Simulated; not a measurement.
# Bi2, PBE0 with spin-orbit coupling: a self-consistent calculation at fixed positions

Program: an electronic-structure code (development build), plane waves with its own PAW datasets. The cell is a known structure type with other elements put in, at an estimated volume. It was generated, and needn't be a real material.

## Input

Lengths are in Å, energies in eV and positions fractional. Keys for the starting density, mixing and convergence are left out.

```yaml
crystal:
  lattice:
    - [1.824844, 3.160718, 0.0]
    - [-1.824844, 3.160718, 0.0]
    - [0.0, 0.0, 5.804129]
  atoms:
    - { symbol: Bi, position: [0.3333, 0.3334, 0.25] }
    - { symbol: Bi, position: [0.6666, 0.6667, 0.75] }
kpoints:
  mp_grid: { grid: [3, 3, 2], shift: [0, 0, 0] }
magnetization:
  noncollinear: true
  spin_orbit: true
scf:
  occupations: { method: fermi_dirac }
hamiltonian:
  pseudopotentials: { kind: paw_fr }
  xc: pbe0
basis:
  ecutwfc: 420
```

## Result

The hybrid ran on the mesh above. Its free energy and density were then corrected to a 6×6×3 mesh, by adding the change that a PBE run showed between the two meshes.

- Free energy: -24818.8999 eV per cell, -12409.4499 eV per atom (its zero depends on the PAW datasets)
- Valence electrons: 30
- k-points at the start of the run: 8
- Spin: spinor wavefunctions, with every site's spin moment under 0.01 μB

Electrons near each atom are the smooth valence density's integral over a sphere (radii in Å: Bi 1.40). The spheres may overlap, only waves up to 11 Å⁻¹ are summed, and the values aren't ionic charges.

| Atom | Electrons |
|---|---|
| Bi 1 | 12.74 |
| Bi 2 | 12.74 |

Long-wave Fourier components of the smooth valence density, as its integral over the cell times exp(-iG·r), in electrons:

| h k l | d, Å | Re | Im |
|---|---|---|---|
| 0 1 0 | 3.161 | -8.30 | 0.00 |
| 1 0 0 | 3.161 | -8.30 | 0.00 |
| 1 1 0 | 3.161 | -8.29 | 0.00 |
| 0 0 2 | 2.902 | -15.2 | 0.00 |
| 0 1 1 | 2.776 | -12.5 | 0.00 |
| 0 1 -1 | 2.776 | 12.5 | 0.00 |
| 1 0 1 | 2.776 | -12.5 | 0.00 |
| 1 0 -1 | 2.776 | 12.5 | 0.00 |
| 1 1 1 | 2.776 | 12.5 | 0.00 |
| 1 1 -1 | 2.776 | -12.5 | 0.00 |
| 0 1 2 | 2.138 | 4.96 | 0.00 |
| 0 1 -2 | 2.138 | 4.96 | 0.00 |
| 1 0 2 | 2.138 | 4.96 | 0.00 |
| 1 0 -2 | 2.138 | 4.96 | 0.00 |

This state isn't known to be the ground state.
